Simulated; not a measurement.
# B2Cu4Ba6, LDA: a self-consistent calculation at fixed positions

Program: an electronic-structure code (development build), plane waves with its own PAW datasets. The cell is a known structure type with other elements put in, at an estimated volume. It was generated, and needn't be a real material.

## Input

Lengths are in Å, energies in eV and positions fractional. Keys for the starting density, mixing and convergence are left out.

```yaml
crystal:
  lattice:
    - [6.267882, 0.0, 0.0]
    - [0.0, 6.267882, 0.0]
    - [0.0, 0.0, 7.098965]
  atoms:
    - { symbol: B, position: [0.0, 0.0, 0.0] }
    - { symbol: B, position: [0.5, 0.5, 0.5] }
    - { symbol: Cu, position: [0.2962, 0.2962, 0.5] }
    - { symbol: Cu, position: [0.2038, 0.7962, 0.0] }
    - { symbol: Cu, position: [0.7038, 0.7038, 0.5] }
    - { symbol: Cu, position: [0.7962, 0.2038, 0.0] }
    - { symbol: Ba, position: [0.0, 0.5, 0.25] }
    - { symbol: Ba, position: [0.0, 0.5, 0.75] }
    - { symbol: Ba, position: [0.5, 0.0, 0.25] }
    - { symbol: Ba, position: [0.5, 0.0, 0.75] }
    - { symbol: Ba, position: [0.0, 0.0, 0.5] }
    - { symbol: Ba, position: [0.5, 0.5, 0.0] }
kpoints:
  mp_grid: { grid: [3, 3, 3], shift: [0.0, 0.0, 0.5] }
magnetization:
  spin_polarized: false
scf:
  occupations: { method: fermi_dirac, width: 0.0709 }
  lower_state_search: "off"
hamiltonian:
  pseudopotentials: { kind: paw }
  xc: lda
basis:
  ecutwfc: 420
```

## Result

- Free energy: -61192.6565 eV per cell, -5099.3880 eV per atom (its zero depends on the PAW datasets)
- Energy extrapolated to zero smearing: -61192.5968 eV per cell
- Valence electrons: 142
- k-points at the start of the run: 6
- Spin: not polarised

Electrons near each atom are the smooth valence density's integral over a sphere (radii in Å: B 1.15, Cu 1.40, Ba 1.40). The spheres may overlap, only waves up to 11 Å⁻¹ are summed, and the values aren't ionic charges.

| Atom | Electrons |
|---|---|
| B 1 | 2.91 |
| B 2 | 2.91 |
| Cu 3 | 19.14 |
| Cu 4 | 19.14 |
| Cu 5 | 19.14 |
| Cu 6 | 19.14 |
| Ba 7 | 7.50 |
| Ba 8 | 7.50 |
| Ba 9 | 7.50 |
| Ba 10 | 7.50 |
| Ba 11 | 7.58 |
| Ba 12 | 7.58 |

Long-wave Fourier components of the smooth valence density, as its integral over the cell times exp(-iG·r), in electrons:

| h k l | d, Å | Re | Im |
|---|---|---|---|
| 0 1 1 | 4.699 | 11.7 | 0.00 |
| 0 1 -1 | 4.699 | 11.7 | 0.00 |
| 1 0 1 | 4.699 | 11.7 | 0.00 |
| 1 0 -1 | 4.699 | 11.7 | 0.00 |
| 1 1 0 | 4.432 | -1.92 | 0.00 |
| 1 -1 0 | 4.432 | -1.92 | 0.00 |
| 1 1 1 | 3.760 | 58.6 | 0.00 |
| 1 1 -1 | 3.760 | 58.6 | 0.00 |
| 1 -1 1 | 3.760 | -58.6 | 0.00 |
| 1 -1 -1 | 3.760 | -58.6 | 0.00 |
| 0 0 2 | 3.550 | 56.9 | 0.00 |
| 0 2 0 | 3.134 | -24.8 | 0.00 |
| 2 0 0 | 3.134 | -24.8 | 0.00 |
| 1 2 0 | 2.803 | 29.3 | 0.00 |

This state isn't known to be the ground state.
